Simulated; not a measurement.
# Cd2Au2S4K2, PBE: a self-consistent calculation at fixed positions

Program: an electronic-structure code (development build), plane waves with its own PAW datasets. The cell is a known structure type with other elements put in, then strained and with its atoms displaced. It was generated, and needn't be a real material.

## Input

Lengths are in Å, energies in eV and positions fractional. Keys for the starting density, mixing and convergence are left out.

```yaml
crystal:
  lattice:
    - [6.620335, 0.182376, -0.015072]
    - [3.115486, -6.986136, -0.221076]
    - [0.013821, -0.183439, -5.712599]
  atoms:
    - { symbol: Cd, position: [0.718928, 0.010419, 0.481614] }
    - { symbol: Cd, position: [0.24795, 0.005055, 0.528789] }
    - { symbol: Au, position: [0.517323, 0.005883, 0.007224] }
    - { symbol: Au, position: [0.977182, 0.001024, 0.99698] }
    - { symbol: S, position: [0.63411, 0.764832, 0.707045] }
    - { symbol: S, position: [0.894974, 0.225539, 0.722901] }
    - { symbol: S, position: [0.408166, 0.228248, 0.304526] }
    - { symbol: S, position: [0.090735, 0.760316, 0.254606] }
    - { symbol: K, position: [0.262032, 0.522696, 0.770486] }
    - { symbol: K, position: [0.733407, 0.498883, 0.230969] }
kpoints:
  mp_grid: { grid: [3, 3, 3], shift: [0.0, 0.5, 0.5] }
magnetization:
  spin_polarized: false
scf:
  occupations: { method: fermi_dirac, width: 0.0161 }
  lower_state_search: "off"
hamiltonian:
  pseudopotentials: { kind: paw }
  xc: pbe
basis:
  ecutwfc: 420
```

## Result

- Free energy: -49497.0516 eV per cell, -4949.7052 eV per atom (its zero depends on the PAW datasets)
- Energy extrapolated to zero smearing: -49497.0516 eV per cell
- Valence electrons: 120
- k-points at the start of the run: 14
- Spin: not polarised

Electrons near each atom are the smooth valence density's integral over a sphere (radii in Å: Cd 1.40, Au 1.40, S 1.32, K 1.40). The spheres may overlap, only waves up to 11 Å⁻¹ are summed, and the values aren't ionic charges.

| Atom | Electrons |
|---|---|
| Cd 1 | 18.87 |
| Cd 2 | 18.64 |
| Au 3 | 17.83 |
| Au 4 | 18.21 |
| S 5 | 5.31 |
| S 6 | 5.51 |
| S 7 | 5.45 |
| S 8 | 5.44 |
| K 9 | 7.79 |
| K 10 | 7.79 |

Long-wave Fourier components of the smooth valence density, as its integral over the cell times exp(-iG·r), in electrons:

| h k l | d, Å | Re | Im |
|---|---|---|---|
| 0 1 0 | 7.059 | 58.1 | -1.35 |
| 1 0 0 | 6.120 | -3.95 | 5.22 |
| 1 1 0 | 5.865 | -0.86 | 5.78 |
| 0 0 1 | 5.704 | -3.96 | 0.70 |
| 0 1 1 | 4.579 | -4.78 | 2.88 |
| 0 1 -1 | 4.307 | -3.56 | 0.94 |
| 1 0 -1 | 4.216 | -3.81 | 1.47 |
| 1 1 1 | 4.157 | 7.23 | 5.71 |
| 1 0 1 | 4.131 | 11.5 | 5.13 |
| 1 1 -1 | 4.025 | 0.39 | 2.44 |
| 1 -1 0 | 3.938 | -2.82 | 1.96 |
| 1 2 0 | 3.738 | -5.05 | 3.58 |
| 0 2 0 | 3.529 | 53.9 | -6.47 |
| 1 -1 -1 | 3.316 | 19.0 | 1.85 |

This state isn't known to be the ground state.
